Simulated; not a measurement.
# Sr2Cu2O4, PBE +U: a self-consistent calculation at fixed positions

Program: an electronic-structure code (development build), plane waves with its own PAW datasets. The cell is strained, with displaced atoms. It was generated, and needn't be a real material.

## Input

Lengths are in Å, energies in eV and positions fractional. Keys for the starting density, mixing and convergence are left out.

```yaml
crystal:
  lattice:
    - [3.563148, -0.012071, 0.012575]
    - [1.809215, -8.254087, 0.021991]
    - [-0.01383, 0.007543, -3.967917]
  atoms:
    - { symbol: Sr, position: [0.300296, 0.300924, 0.745337] }
    - { symbol: Sr, position: [0.656561, 0.643691, 0.278021] }
    - { symbol: Cu, position: [0.118772, 0.868859, 0.741315], spin: 1.0 }
    - { symbol: Cu, position: [0.938313, 0.130148, 0.207934], spin: 1.0 }
    - { symbol: O, position: [0.972088, 0.10047, 0.800829] }
    - { symbol: O, position: [0.037818, 0.873862, 0.223374] }
    - { symbol: O, position: [0.23799, 0.652769, 0.782653] }
    - { symbol: O, position: [0.809451, 0.359027, 0.249712] }
kpoints:
  mp_grid: { grid: [5, 3, 5], shift: [0.0, 0.0, 0.5] }
magnetization:
  spin_polarized: true
scf:
  occupations: { method: fermi_dirac }
hamiltonian:
  pseudopotentials: { kind: paw }
  xc: pbe
  hubbard:
    projectors: all-electron-ortho-atomic
    sites:
      - { species: Cu, l: d, u_eff: 5.24 }
      - { species: O, l: p, u_eff: 4.47 }
total_charge: -1
basis:
  ecutwfc: 420
```

## Result

- Free energy: -22593.5029 eV per cell, -2824.1879 eV per atom (its zero depends on the PAW datasets)
- Energy extrapolated to zero smearing: -22593.4770 eV per cell
- Valence electrons: 83
- k-points at the start of the run: 38
- Spin: collinear
- Total spin moment of the cell: about 1.0 μB

Electrons near each atom are the smooth valence density's integral over a sphere (radii in Å: Sr 1.40, Cu 1.40, O 0.95). The spheres may overlap, only waves up to 11 Å⁻¹ are summed, and the values aren't ionic charges. The spin moments are the program's own, from other spheres that don't overlap.

| Atom | Electrons | Spin moment, μB |
|---|---|---|
| Sr 1 | 8.19 | 0.00 |
| Sr 2 | 8.22 | 0.00 |
| Cu 3 | 19.42 | 0.44 |
| Cu 4 | 19.87 | 0.15 |
| O 5 | 5.94 | 0.09 |
| O 6 | 5.72 | 0.20 |
| O 7 | 5.76 | 0.06 |
| O 8 | 5.75 | 0.03 |

Long-wave Fourier components of the smooth valence density, as its integral over the cell times exp(-iG·r), in electrons:

| h k l | d, Å | Re | Im |
|---|---|---|---|
| 0 1 0 | 8.248 | 18.4 | -0.33 |
| 0 2 0 | 4.124 | -10.2 | -2.00 |
| 0 0 1 | 3.968 | 5.66 | 0.19 |
| 0 1 -1 | 3.581 | 18.4 | -6.33 |
| 0 1 1 | 3.570 | -10.2 | -1.09 |
| 1 1 0 | 3.487 | 38.4 | -8.01 |
| 1 0 0 | 3.478 | 32.8 | -5.84 |
| 1 2 0 | 2.999 | 15.8 | 4.29 |
| 1 -1 0 | 2.981 | 11.6 | -0.88 |
| 0 2 -1 | 2.865 | 17.9 | -3.28 |
| 0 2 1 | 2.854 | -17.5 | -7.23 |
| 0 3 0 | 2.749 | -11.0 | 1.95 |
| 1 1 -1 | 2.630 | 20.1 | -1.46 |
| 1 0 -1 | 2.623 | -22.4 | 3.24 |

This state isn't known to be the ground state.
